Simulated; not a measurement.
# Fe2Se8Lu4, PBE: a self-consistent calculation at fixed positions

Program: an electronic-structure code (development build), plane waves with its own PAW datasets. The cell is a known structure type with other elements put in, then strained and with its atoms displaced. It was generated, and needn't be a real material.

## Input

Lengths are in Å, energies in eV and positions fractional. Keys for the starting density, mixing and convergence are left out.

```yaml
crystal:
  lattice:
    - [-0.152397, 5.628486, 5.494745]
    - [5.670393, -0.040837, 5.383185]
    - [5.735701, 5.582234, -0.106145]
  atoms:
    - { symbol: Fe, position: [0.996477, 0.996966, 0.002301] }
    - { symbol: Fe, position: [0.259974, 0.243265, 0.246872] }
    - { symbol: Se, position: [0.363672, 0.383934, 0.373287] }
    - { symbol: Se, position: [0.378003, 0.878702, 0.875429] }
    - { symbol: Se, position: [0.376315, 0.36311, 0.86153] }
    - { symbol: Se, position: [0.884696, 0.391288, 0.851158] }
    - { symbol: Se, position: [0.857898, 0.387229, 0.369509] }
    - { symbol: Se, position: [0.844439, 0.873201, 0.884158] }
    - { symbol: Se, position: [0.383146, 0.86314, 0.387046] }
    - { symbol: Se, position: [0.846159, 0.885388, 0.377775] }
    - { symbol: Lu, position: [0.630409, 0.614567, 0.628266] }
    - { symbol: Lu, position: [0.095339, 0.642621, 0.64138] }
    - { symbol: Lu, position: [0.619855, 0.633738, 0.107553] }
    - { symbol: Lu, position: [0.620711, 0.135447, 0.624472] }
kpoints:
  mp_grid: { grid: [3, 3, 3], shift: [0.0, 0.5, 0.0] }
magnetization:
  spin_polarized: false
scf:
  occupations: { method: fermi_dirac }
  lower_state_search: "off"
hamiltonian:
  pseudopotentials: { kind: paw }
  xc: pbe
basis:
  ecutwfc: 420
```

## Result

- Free energy: -111656.5937 eV per cell, -7975.4710 eV per atom (its zero depends on the PAW datasets)
- Energy extrapolated to zero smearing: -111656.2364 eV per cell
- Valence electrons: 260
- k-points at the start of the run: 14
- Spin: not polarised

Electrons near each atom are the smooth valence density's integral over a sphere (radii in Å: Fe 1.40, Se 1.40, Lu 1.40). The spheres may overlap, only waves up to 11 Å⁻¹ are summed, and the values aren't ionic charges.

| Atom | Electrons |
|---|---|
| Fe 1 | 15.28 |
| Fe 2 | 15.30 |
| Se 3 | 15.10 |
| Se 4 | 15.13 |
| Se 5 | 15.15 |
| Se 6 | 15.21 |
| Se 7 | 15.11 |
| Se 8 | 15.25 |
| Se 9 | 15.11 |
| Se 10 | 15.12 |
| Lu 11 | 22.92 |
| Lu 12 | 22.89 |
| Lu 13 | 22.93 |
| Lu 14 | 22.93 |

Long-wave Fourier components of the smooth valence density, as its integral over the cell times exp(-iG·r), in electrons:

| h k l | d, Å | Re | Im |
|---|---|---|---|
| 1 0 0 | 6.617 | -20.7 | 24.5 |
| 0 0 1 | 6.547 | -15.7 | 22.8 |
| 0 1 0 | 6.445 | -17.4 | 19.6 |
| 1 1 1 | 6.385 | -19.1 | -19.6 |
| 0 1 1 | 5.775 | 0.56 | -0.15 |
| 1 0 1 | 5.625 | -2.87 | 0.45 |
| 1 1 0 | 5.489 | -8.42 | 0.57 |
| 1 -1 0 | 4.061 | 26.3 | -4.57 |
| 1 0 -1 | 4.058 | 26.4 | -5.02 |
| 1 1 2 | 3.999 | 26.2 | -11.3 |
| 2 1 1 | 3.930 | 26.0 | -4.49 |
| 0 1 -1 | 3.928 | 26.3 | 7.22 |
| 1 2 1 | 3.904 | 25.5 | 1.36 |
| 1 -1 -1 | 3.511 | 31.1 | 43.9 |

This state isn't known to be the ground state.
